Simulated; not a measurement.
# Ca2Na2C3O9, a composed functional: a self-consistent calculation at fixed positions

Program: an electronic-structure code (development build), plane waves with its own PAW datasets. The cell is strained, with displaced atoms. It was generated, and needn't be a real material.

## Input

Lengths are in Å, energies in eV and positions fractional. Keys for the starting density, mixing and convergence are left out.

```yaml
crystal:
  lattice:
    - [-5.012495, 0.02558, -0.039648]
    - [0.057006, -5.403065, 3.37798]
    - [-3.9e-05, 5.627681, 3.726596]
  atoms:
    - { symbol: Ca, position: [0.502497, 0.779828, 0.212437] }
    - { symbol: Ca, position: [0.500333, 0.213702, 0.779042] }
    - { symbol: Na, position: [0.006877, 0.926743, 0.924329] }
    - { symbol: Na, position: [0.500385, 0.613749, 0.60864] }
    - { symbol: C, position: [0.002285, 0.879269, 0.472726] }
    - { symbol: C, position: [0.994634, 0.457411, 0.874017] }
    - { symbol: O, position: [0.002177, 0.869093, 0.265435] }
    - { symbol: O, position: [0.997323, 0.269382, 0.872766] }
    - { symbol: O, position: [0.770452, 0.87306, 0.5613] }
    - { symbol: O, position: [0.227779, 0.562318, 0.871759] }
    - { symbol: O, position: [0.234877, 0.875855, 0.566544] }
    - { symbol: O, position: [0.78012, 0.567421, 0.87032] }
    - { symbol: C, position: [0.495234, 0.223719, 0.224378] }
    - { symbol: O, position: [0.510674, 0.034935, 0.035933] }
    - { symbol: O, position: [0.507038, 0.207548, 0.408849] }
    - { symbol: O, position: [0.500663, 0.414853, 0.20876] }
kpoints:
  mp_grid: { grid: [4, 3, 3], shift: [0.5, 0.5, 0.5] }
magnetization:
  spin_polarized: false
scf:
  occupations: { method: fermi_dirac }
  lower_state_search: "off"
hamiltonian:
  pseudopotentials: { kind: paw }
  xc: { exchange: r2scan, correlation: pbe }
basis:
  ecutwfc: 500
```

## Result

- Free energy: -12505.0250 eV per cell, -781.5641 eV per atom (its zero depends on the PAW datasets)
- Energy extrapolated to zero smearing: -12505.0250 eV per cell
- Valence electrons: 104
- k-points at the start of the run: 18
- Spin: not polarised

Electrons near each atom are the smooth valence density's integral over a sphere (radii in Å: Ca 1.40, Na 1.40, C 1.06, O 0.95). The spheres may overlap, only waves up to 11 Å⁻¹ are summed, and the values aren't ionic charges.

| Atom | Electrons |
|---|---|
| Ca 1 | 8.45 |
| Ca 2 | 8.44 |
| Na 3 | 8.31 |
| Na 4 | 8.46 |
| C 5 | 5.37 |
| C 6 | 6.14 |
| O 7 | 5.87 |
| O 8 | 6.15 |
| O 9 | 5.98 |
| O 10 | 5.97 |
| O 11 | 5.96 |
| O 12 | 6.01 |
| C 13 | 5.82 |
| O 14 | 5.95 |
| O 15 | 6.00 |
| O 16 | 6.05 |

Long-wave Fourier components of the smooth valence density, as the integral over the cell of the density times exp(-iG·r), in electrons:

| h k l | d, Å | Re | Im |
|---|---|---|---|
| 0 0 1 | 6.143 | 7.03 | 8.76 |
| 0 1 0 | 5.799 | 7.13 | 8.71 |
| 0 1 -1 | 5.507 | -9.01 | -0.24 |
| 1 0 0 | 5.012 | -14.9 | 0.36 |
| 1 0 -1 | 3.899 | 9.13 | -11.8 |
| 1 0 1 | 3.868 | 9.83 | 11.5 |
| 1 -1 0 | 3.828 | 8.21 | -10.7 |
| 1 1 0 | 3.756 | 8.78 | 10.6 |
| 1 -1 1 | 3.727 | -11.2 | -0.41 |
| 1 1 -1 | 3.686 | -11.7 | 0.49 |
| 0 1 1 | 3.547 | -1.27 | -15.9 |
| 0 1 -2 | 3.348 | -2.31 | 10.9 |
| 0 2 -1 | 3.179 | -1.83 | -9.73 |
| 0 0 2 | 3.071 | -1.88 | 8.53 |

This state isn't known to be the ground state.
